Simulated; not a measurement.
# B2Ru2Er, PBE: a self-consistent calculation at fixed positions

Program: an electronic-structure code (development build), plane waves with its own PAW datasets. The cell is a known structure type with other elements put in, at an estimated volume. It was generated, and needn't be a real material.

## Input

Lengths are in Å, energies in eV and positions fractional. Keys for the starting density, mixing and convergence are left out.

```yaml
crystal:
  lattice:
    - [0.0, 3.637345, 0.0]
    - [3.637345, 0.0, 0.0]
    - [1.818673, 1.818673, -4.856865]
  atoms:
    - { symbol: B, position: [0.378, 0.378, 0.244] }
    - { symbol: B, position: [0.622, 0.622, 0.756] }
    - { symbol: Ru, position: [0.75, 0.25, 0.5], spin: 2, spin_axis: [0.33092, 0.33092, -0.88373] }
    - { symbol: Ru, position: [0.25, 0.75, 0.5], spin: -2, spin_axis: [0.33092, 0.33092, -0.88373] }
    - { symbol: Er, position: [0.0, 0.0, 0.0], spin: 3, spin_axis: [0.33092, 0.33092, -0.88373] }
kpoints:
  mp_grid: { grid: [5, 5, 4], shift: [0.0, 0.0, 0.5] }
magnetization:
  noncollinear: true
  spin_orbit: false
scf:
  occupations: { method: fermi_dirac }
hamiltonian:
  pseudopotentials: { kind: paw }
  xc: pbe
basis:
  ecutwfc: 420
```

## Result

- Free energy: -24158.0259 eV per cell, -4831.6052 eV per atom (its zero depends on the PAW datasets)
- Energy extrapolated to zero smearing: -24157.9164 eV per cell
- Valence electrons: 60
- k-points at the start of the run: 30
- Spin: spinor wavefunctions
- Total spin moment of the cell: about (0.9, 0.9, -2.4) μB

Electrons near each atom are the smooth valence density's integral over a sphere (radii in Å: B 1.15, Ru 1.40, Er 1.40). The spheres may overlap, only waves up to 11 Å⁻¹ are summed, and the values aren't ionic charges. The spin moments are the program's own, under a smooth weight round each atom that overlaps its neighbours', so an atom can show some of a neighbour's spin and they needn't add up to the total.

| Atom | Electrons | Spin moment (x, y, z), μB |
|---|---|---|
| B 1 | 2.96 | 0.00, 0.00, -0.01 |
| B 2 | 2.96 | 0.00, 0.00, -0.01 |
| Ru 3 | 15.71 | 0.01, 0.01, -0.03 |
| Ru 4 | 15.71 | 0.01, 0.01, -0.03 |
| Er 5 | 20.04 | 0.86, 0.86, -2.29 |

Long-wave Fourier components of the smooth valence density, as the integral over the cell of the density times exp(-iG·r), in electrons:

| h k l | d, Å | Re | Im |
|---|---|---|---|
| 0 0 1 | 4.857 | -7.66 | 0.00 |
| 0 1 0 | 3.406 | 13.3 | 0.00 |
| 0 1 1 | 3.406 | 13.2 | 0.00 |
| 1 0 0 | 3.406 | 13.3 | 0.00 |
| 1 0 1 | 3.406 | 13.2 | 0.00 |
| 1 1 1 | 2.572 | -1.44 | 0.00 |
| 1 -1 0 | 2.572 | -1.44 | 0.00 |
| 0 0 2 | 2.428 | 25.7 | 0.00 |
| 0 1 -1 | 2.418 | 13.5 | 0.00 |
| 1 0 -1 | 2.418 | 13.5 | 0.00 |
| 0 1 2 | 2.418 | 13.5 | 0.00 |
| 1 0 2 | 2.418 | 13.5 | 0.00 |
| 1 1 0 | 2.273 | 25.6 | 0.00 |
| 1 1 2 | 2.273 | 25.7 | 0.00 |

This state isn't known to be the ground state. An open f shell has many self-consistent states, and a run often ends in a higher one.
